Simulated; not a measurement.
# TiS, PBE0: a self-consistent calculation at fixed positions

Program: an electronic-structure code (development build), plane waves with its own PAW datasets. The cell is a known structure type with other elements put in, at an estimated volume. It was generated, and needn't be a real material.

## Input

Lengths are in Å, energies in eV and positions fractional. Keys for the starting density, mixing and convergence are left out.

```yaml
crystal:
  lattice:
    - [0.0, 2.520715, 2.520715]
    - [2.520715, 0.0, 2.520715]
    - [2.520715, 2.520715, 0.0]
  atoms:
    - { symbol: Ti, position: [0.0, 0.0, 0.0] }
    - { symbol: S, position: [0.5, 0.5, 0.5] }
kpoints:
  mp_grid: { grid: [4, 4, 4], shift: [0, 0, 0] }
magnetization:
  spin_polarized: false
scf:
  occupations: { method: fermi_dirac }
hamiltonian:
  pseudopotentials: { kind: paw }
  xc: pbe0
basis:
  ecutwfc: 420
```

## Result

The hybrid ran on the mesh above. Its free energy and density were then corrected to a 6×6×6 mesh, by adding the change that a PBE run showed between the two meshes.

- Free energy: -3404.2301 eV per cell, -1702.1151 eV per atom (its zero depends on the PAW datasets)
- Valence electrons: 18
- k-points at the start of the run: 8
- Spin: not polarised

Electrons near each atom are the smooth valence density's integral over a sphere (radii in Å: Ti 1.40, S 1.32). The spheres may overlap, only waves up to 11 Å⁻¹ are summed, and the values aren't ionic charges.

| Atom | Electrons |
|---|---|
| Ti 1 | 10.88 |
| S 2 | 5.61 |

Long-wave Fourier components of the smooth valence density, as the integral over the cell of the density times exp(-iG·r), in electrons:

| h k l | d, Å | Re | Im |
|---|---|---|---|
| 0 0 1 | 2.911 | 4.56 | 0.00 |
| 0 1 0 | 2.911 | 4.56 | 0.00 |
| 1 0 0 | 2.911 | 4.56 | 0.00 |
| 1 1 1 | 2.911 | 4.56 | 0.00 |
| 0 1 1 | 2.521 | 7.99 | 0.00 |
| 1 0 1 | 2.521 | 7.99 | 0.00 |
| 1 1 0 | 2.521 | 7.99 | 0.00 |
| 0 1 -1 | 1.782 | 4.49 | 0.00 |
| 1 0 -1 | 1.782 | 4.49 | 0.00 |
| 1 1 2 | 1.782 | 4.49 | 0.00 |
| 1 2 1 | 1.782 | 4.49 | 0.00 |
| 1 -1 0 | 1.782 | 4.49 | 0.00 |
| 2 1 1 | 1.782 | 4.49 | 0.00 |
| 0 1 2 | 1.520 | 3.12 | 0.00 |

This state isn't known to be the ground state.
